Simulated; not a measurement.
# Zn4Si2O8, LDA: a self-consistent calculation at fixed positions

Program: an electronic-structure code (development build), plane waves with its own PAW datasets. The cell is strained, with displaced atoms. It was generated, and needn't be a real material.

## Input

Lengths are in Å, energies in eV and positions fractional. Keys for the starting density, mixing and convergence are left out.

```yaml
crystal:
  lattice:
    - [-3.433977, 3.427372, 3.11879]
    - [3.472167, -3.456155, 3.19139]
    - [3.373452, 3.39563, -3.149991]
  atoms:
    - { symbol: Zn, position: [0.381894, 0.288181, 0.411079] }
    - { symbol: Zn, position: [0.720793, 0.107122, 0.094349] }
    - { symbol: Zn, position: [0.876691, 0.972719, 0.605441] }
    - { symbol: Zn, position: [0.037701, 0.630107, 0.918274] }
    - { symbol: Si, position: [0.503214, 0.501466, 0.996897] }
    - { symbol: Si, position: [0.239864, 0.735845, 0.484397] }
    - { symbol: O, position: [0.616462, 0.440676, 0.790757] }
    - { symbol: O, position: [0.556969, 0.348076, 0.171963] }
    - { symbol: O, position: [0.660077, 0.836366, 0.199041] }
    - { symbol: O, position: [0.177899, 0.378243, 0.827443] }
    - { symbol: O, position: [0.135257, 0.431036, 0.317558] }
    - { symbol: O, position: [0.196459, 0.884783, 0.30317] }
    - { symbol: O, position: [0.117117, 0.814878, 0.690987] }
    - { symbol: O, position: [0.583015, 0.899685, 0.695768] }
kpoints:
  mp_grid: { grid: [4, 4, 4], shift: [0.0, 0.5, 0.5] }
magnetization:
  spin_polarized: false
scf:
  occupations: { method: fermi_dirac, width: 0.1041 }
  lower_state_search: "off"
hamiltonian:
  pseudopotentials: { kind: paw }
  xc: lda
basis:
  ecutwfc: 420
```

## Result

- Free energy: -18652.2345 eV per cell, -1332.3025 eV per atom (its zero depends on the PAW datasets)
- Energy extrapolated to zero smearing: -18652.2345 eV per cell
- Valence electrons: 104
- k-points at the start of the run: 32
- Spin: not polarised

Electrons near each atom are the smooth valence density's integral over a sphere (radii in Å: Zn 1.40, Si 1.40, O 0.95). The spheres may overlap, only waves up to 11 Å⁻¹ are summed, and the values aren't ionic charges.

| Atom | Electrons |
|---|---|
| Zn 1 | 12.06 |
| Zn 2 | 12.09 |
| Zn 3 | 12.04 |
| Zn 4 | 11.91 |
| Si 5 | 8.62 |
| Si 6 | 8.52 |
| O 7 | 5.94 |
| O 8 | 5.87 |
| O 9 | 5.90 |
| O 10 | 5.91 |
| O 11 | 5.96 |
| O 12 | 5.90 |
| O 13 | 5.85 |
| O 14 | 5.88 |

Long-wave Fourier components of the smooth valence density, as the integral over the cell of the density times exp(-iG·r), in electrons:

| h k l | d, Å | Re | Im |
|---|---|---|---|
| 1 -1 0 | 4.875 | 1.01 | 1.13 |
| 0 0 1 | 4.790 | 1.04 | 0.26 |
| 0 1 0 | 4.667 | 2.50 | -0.80 |
| 0 1 -1 | 4.653 | 1.22 | 1.84 |
| 1 0 -1 | 4.612 | 2.44 | -0.62 |
| 1 0 0 | 4.612 | 0.69 | 0.74 |
| 1 -1 -1 | 3.422 | -16.8 | -0.10 |
| 1 -1 1 | 3.411 | -16.6 | 1.50 |
| 1 1 -1 | 3.155 | -1.84 | -0.15 |
| 1 -2 0 | 2.785 | -2.34 | 23.6 |
| 1 -2 1 | 2.779 | -21.0 | -0.77 |
| 2 -1 -1 | 2.752 | -2.42 | -20.4 |
| 2 -1 0 | 2.749 | -23.3 | 3.91 |
| 0 1 1 | 2.744 | -19.9 | -0.51 |

This state isn't known to be the ground state.
